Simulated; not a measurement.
# Ba2I2F2, r2SCAN: a self-consistent calculation at fixed positions

Program: an electronic-structure code (development build), plane waves with its own PAW datasets. The cell matches entry 9011175 of the Crystallography Open Database, at 1.022 times its volume per atom.

## Input

Lengths are in Å, energies in eV and positions fractional. Keys for the starting density, mixing and convergence are left out.

```yaml
crystal:
  lattice:
    - [4.6872, 0.0, 0.0]
    - [0.0, 4.6872, 0.0]
    - [0.0, 0.0, 8.018798]
  atoms:
    - { symbol: Ba, position: [0.25, 0.25, 0.1704] }
    - { symbol: Ba, position: [0.75, 0.75, 0.8296] }
    - { symbol: I, position: [0.25, 0.25, 0.6522] }
    - { symbol: I, position: [0.75, 0.75, 0.3478] }
    - { symbol: F, position: [0.75, 0.25, 0.0] }
    - { symbol: F, position: [0.25, 0.75, 0.0] }
kpoints:
  mp_grid: { grid: [4, 4, 3], shift: [0.0, 0.0, 0.0] }
magnetization:
  spin_polarized: false
scf:
  occupations: { method: gaussian, width: 0.0121 }
  lower_state_search: "off"
hamiltonian:
  pseudopotentials: { kind: paw }
  xc: r2scan
basis:
  ecutwfc: 500
```

## Result

- Free energy: -28617.8785 eV per cell, -4769.6464 eV per atom (its zero depends on the PAW datasets)
- Energy extrapolated to zero smearing: -28617.8785 eV per cell
- Valence electrons: 68
- k-points at the start of the run: 12
- Spin: not polarised

Electrons near each atom are the smooth valence density's integral over a sphere (radii in Å: Ba 1.40, I 1.40, F 0.96). The spheres may overlap, only waves up to 11 Å⁻¹ are summed, and the values aren't ionic charges.

| Atom | Electrons |
|---|---|
| Ba 1 | 7.31 |
| Ba 2 | 7.31 |
| I 3 | 15.16 |
| I 4 | 15.16 |
| F 5 | 6.72 |
| F 6 | 6.72 |

Long-wave Fourier components of the smooth valence density, as its integral over the cell times exp(-iG·r), in electrons:

| h k l | d, Å | Re | Im |
|---|---|---|---|
| 0 0 1 | 8.019 | 3.48 | 0.00 |
| 0 1 1 | 4.047 | 11.4 | 0.00 |
| 0 1 -1 | 4.047 | -11.4 | 0.00 |
| 1 0 1 | 4.047 | 11.4 | 0.00 |
| 1 0 -1 | 4.047 | -11.4 | 0.00 |
| 0 0 2 | 4.009 | -1.54 | 0.00 |
| 1 1 0 | 3.314 | -18.4 | 0.00 |
| 1 -1 0 | 3.314 | 18.4 | 0.00 |
| 1 1 1 | 3.063 | 19.7 | 0.00 |
| 1 1 -1 | 3.063 | 19.7 | 0.00 |
| 1 -1 1 | 3.063 | -19.7 | 0.00 |
| 1 -1 -1 | 3.063 | -19.7 | 0.00 |
| 0 1 2 | 3.047 | -25.3 | 0.00 |
| 0 1 -2 | 3.047 | 25.3 | 0.00 |

This state isn't known to be the ground state.
